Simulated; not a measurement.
# HRb, PBE0: a self-consistent calculation at fixed positions

Program: an electronic-structure code (development build), plane waves with its own PAW datasets. The system is an isolated atom, molecule or cluster in a periodic box.

## Input

Lengths are in Å, energies in eV and positions fractional. Keys for the starting density, mixing and convergence are left out.

```yaml
crystal:
  lattice:
    - [10.087612, 0.0, 0.0]
    - [0.0, 10.087612, 0.0]
    - [0.0, 0.0, 10.087612]
  atoms:
    - { symbol: H, position: [0.5, 0.5, 0.373603976], spin: 4.0 }
    - { symbol: Rb, position: [0.5, 0.5, 0.626396024] }
kpoints:
  mp_grid: { grid: [1, 1, 1], shift: [0, 0, 0] }
magnetization:
  spin_polarized: true
scf:
  occupations: { method: fermi_dirac, width: 0.0599 }
hamiltonian:
  pseudopotentials: { kind: paw }
  xc: pbe0
basis:
  ecutwfc: 420
```

## Result

- Free energy: -3284.2872 eV per cell, -1642.1436 eV per atom (its zero depends on the PAW datasets)
- Valence electrons: 10
- k-points at the start of the run: 1
- Spin: collinear, with every site's spin moment under 0.01 μB

Electrons near each atom are the smooth valence density's integral over a sphere (radii in Å: H 0.66, Rb 1.40). The spheres may overlap, only waves up to 11 Å⁻¹ are summed, and the values aren't ionic charges.

| Atom | Electrons |
|---|---|
| H 1 | 0.56 |
| Rb 2 | 7.44 |

Long-wave Fourier components of the smooth valence density, as its integral over the cell times exp(-iG·r), in electrons:

| h k l | d, Å | Re | Im |
|---|---|---|---|
| 0 0 1 | 10.088 | -6.54 | 4.38 |
| 0 1 0 | 10.088 | -9.33 | 0.00 |
| 1 0 0 | 10.088 | -9.33 | 0.00 |
| 0 1 1 | 7.133 | 6.10 | -4.17 |
| 0 1 -1 | 7.133 | 6.10 | 4.17 |
| 1 0 1 | 7.133 | 6.10 | -4.17 |
| 1 0 -1 | 7.133 | 6.10 | 4.17 |
| 1 1 0 | 7.133 | 8.72 | 0.00 |
| 1 -1 0 | 7.133 | 8.72 | 0.00 |
| 1 1 1 | 5.824 | -5.72 | 3.96 |
| 1 1 -1 | 5.824 | -5.72 | -3.96 |
| 1 -1 1 | 5.824 | -5.72 | 3.96 |
| 1 -1 -1 | 5.824 | -5.72 | -3.96 |
| 0 0 2 | 5.044 | -0.12 | -5.10 |

This state isn't known to be the ground state.
